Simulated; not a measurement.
# Br6Tl2, Hartree-Fock: a self-consistent calculation at fixed positions

Program: an electronic-structure code (development build), plane waves with its own PAW datasets. The cell is a known structure type with other elements put in, then strained and with its atoms displaced. It was generated, and needn't be a real material.

## Input

Lengths are in Å, energies in eV and positions fractional. Keys for the starting density, mixing and convergence are left out.

```yaml
crystal:
  lattice:
    - [3.368738, 6.233748, -0.104126]
    - [3.501257, -6.310427, 0.147959]
    - [2.253505, 0.103349, -6.123949]
  atoms:
    - { symbol: Br, position: [0.302448, 0.265715, 0.781014] }
    - { symbol: Br, position: [0.755056, 0.763198, 0.200675] }
    - { symbol: Br, position: [0.939166, 0.577249, 0.768276] }
    - { symbol: Br, position: [0.392892, 0.072796, 0.237068] }
    - { symbol: Br, position: [0.083603, 0.413342, 0.229555] }
    - { symbol: Br, position: [0.592736, 0.967327, 0.758916] }
    - { symbol: Tl, position: [0.171249, 0.836007, 0.022322] }
    - { symbol: Tl, position: [0.832539, 0.163727, 0.974589] }
kpoints:
  mp_grid: { grid: [2, 2, 2], shift: [0, 0, 0] }
magnetization:
  spin_polarized: false
scf:
  occupations: { method: gaussian, width: 0.2658 }
hamiltonian:
  pseudopotentials: { kind: paw }
  xc: hf
basis:
  ecutwfc: 420
```

## Result

The hybrid ran on the mesh above. Its free energy and density were then corrected to a 3×3×3 mesh, by adding the change that a PBE run showed between the two meshes.

- Free energy: -39088.2411 eV per cell, -4886.0301 eV per atom (its zero depends on the PAW datasets)
- Valence electrons: 68
- k-points at the start of the run: 8
- Spin: not polarised

Electrons near each atom are the smooth valence density's integral over a sphere (radii in Å: Br 1.40, Tl 1.40). The spheres may overlap, only waves up to 11 Å⁻¹ are summed, and the values aren't ionic charges.

| Atom | Electrons |
|---|---|
| Br 1 | 6.13 |
| Br 2 | 6.14 |
| Br 3 | 6.13 |
| Br 4 | 6.20 |
| Br 5 | 6.10 |
| Br 6 | 6.25 |
| Tl 7 | 11.09 |
| Tl 8 | 11.06 |

Long-wave Fourier components of the smooth valence density, as its integral over the cell times exp(-iG·r), in electrons:

| h k l | d, Å | Re | Im |
|---|---|---|---|
| 1 -1 0 | 6.267 | -12.1 | -1.40 |
| 0 0 1 | 6.134 | 26.0 | 0.41 |
| 0 1 0 | 5.824 | 11.3 | -1.67 |
| 1 0 0 | 5.663 | 9.37 | -1.05 |
| 1 0 1 | 5.030 | 6.32 | -1.37 |
| 0 1 1 | 5.003 | 13.7 | -0.18 |
| 1 -1 1 | 4.476 | -8.69 | -2.15 |
| 1 -1 -1 | 4.297 | -6.63 | 1.89 |
| 0 1 -1 | 3.723 | 4.66 | 0.78 |
| 1 0 -1 | 3.628 | 10.5 | 1.43 |
| 1 -2 0 | 3.565 | -16.2 | -0.52 |
| 2 -1 0 | 3.454 | -18.7 | 1.09 |
| 1 1 1 | 3.369 | 8.38 | 0.74 |
| 2 -1 1 | 3.333 | 4.06 | -0.58 |

This state isn't known to be the ground state.
